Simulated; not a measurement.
# Ge4Ta2, a composed functional: a self-consistent calculation at fixed positions

Program: an electronic-structure code (development build), plane waves with its own PAW datasets. The cell is a known structure type with other elements put in, at an estimated volume. It was generated, and needn't be a real material.

## Input

Lengths are in Å, energies in eV and positions fractional. Keys for the starting density, mixing and convergence are left out.

```yaml
crystal:
  lattice:
    - [0.0, 3.240711, 0.0]
    - [4.568083, -1.620356, 0.0]
    - [-0.842492, 1.620356, -6.434746]
  atoms:
    - { symbol: Ge, position: [0.142, 0.257, 0.973] }
    - { symbol: Ge, position: [0.858, 0.743, 0.027] }
    - { symbol: Ta, position: [0.843, 0.382, 0.696] }
    - { symbol: Ta, position: [0.157, 0.618, 0.304] }
    - { symbol: Ge, position: [0.596, 0.799, 0.607] }
    - { symbol: Ge, position: [0.404, 0.201, 0.393] }
kpoints:
  mp_grid: { grid: [6, 4, 3], shift: [0.0, 0.0, 0.0] }
magnetization:
  spin_polarized: false
scf:
  occupations: { method: fermi_dirac }
  lower_state_search: "off"
hamiltonian:
  pseudopotentials: { kind: paw }
  xc:
    exchange: { pbe: { weight: 1.0, kappa: 1.189, mu: 0.1661 } }
    correlation: pbe
basis:
  ecutwfc: 420
```

## Result

- Free energy: -36804.3971 eV per cell, -6134.0662 eV per atom (its zero depends on the PAW datasets)
- Energy extrapolated to zero smearing: -36804.3376 eV per cell
- Valence electrons: 82
- k-points at the start of the run: 38
- Spin: not polarised

Electrons near each atom are the smooth valence density's integral over a sphere (radii in Å: Ge 1.40, Ta 1.40). The spheres may overlap, only waves up to 11 Å⁻¹ are summed, and the values aren't ionic charges.

| Atom | Electrons |
|---|---|
| Ge 1 | 13.36 |
| Ge 2 | 13.36 |
| Ta 3 | 11.73 |
| Ta 4 | 11.73 |
| Ge 5 | 13.36 |
| Ge 6 | 13.36 |

Long-wave Fourier components of the smooth valence density, as its integral over the cell times exp(-iG·r), in electrons:

| h k l | d, Å | Re | Im |
|---|---|---|---|
| 0 0 1 | 6.435 | -2.21 | 0.00 |
| 0 1 0 | 4.529 | -7.96 | 0.00 |
| 0 1 -1 | 3.953 | -3.53 | 0.00 |
| 0 1 1 | 3.496 | -1.08 | 0.00 |
| 0 0 2 | 3.217 | 12.3 | 0.00 |
| 1 0 0 | 2.999 | 3.51 | 0.00 |
| 1 -1 1 | 2.999 | 3.51 | 0.00 |
| 1 0 1 | 2.940 | 7.40 | 0.00 |
| 1 -1 0 | 2.940 | 7.40 | 0.00 |
| 0 1 -2 | 2.800 | -10.9 | 0.00 |
| 1 0 -1 | 2.539 | 32.1 | 0.00 |
| 1 -1 2 | 2.539 | 32.1 | 0.00 |
| 0 1 2 | 2.476 | 23.5 | 0.00 |
| 1 0 2 | 2.437 | 21.6 | 0.00 |

This state isn't known to be the ground state.
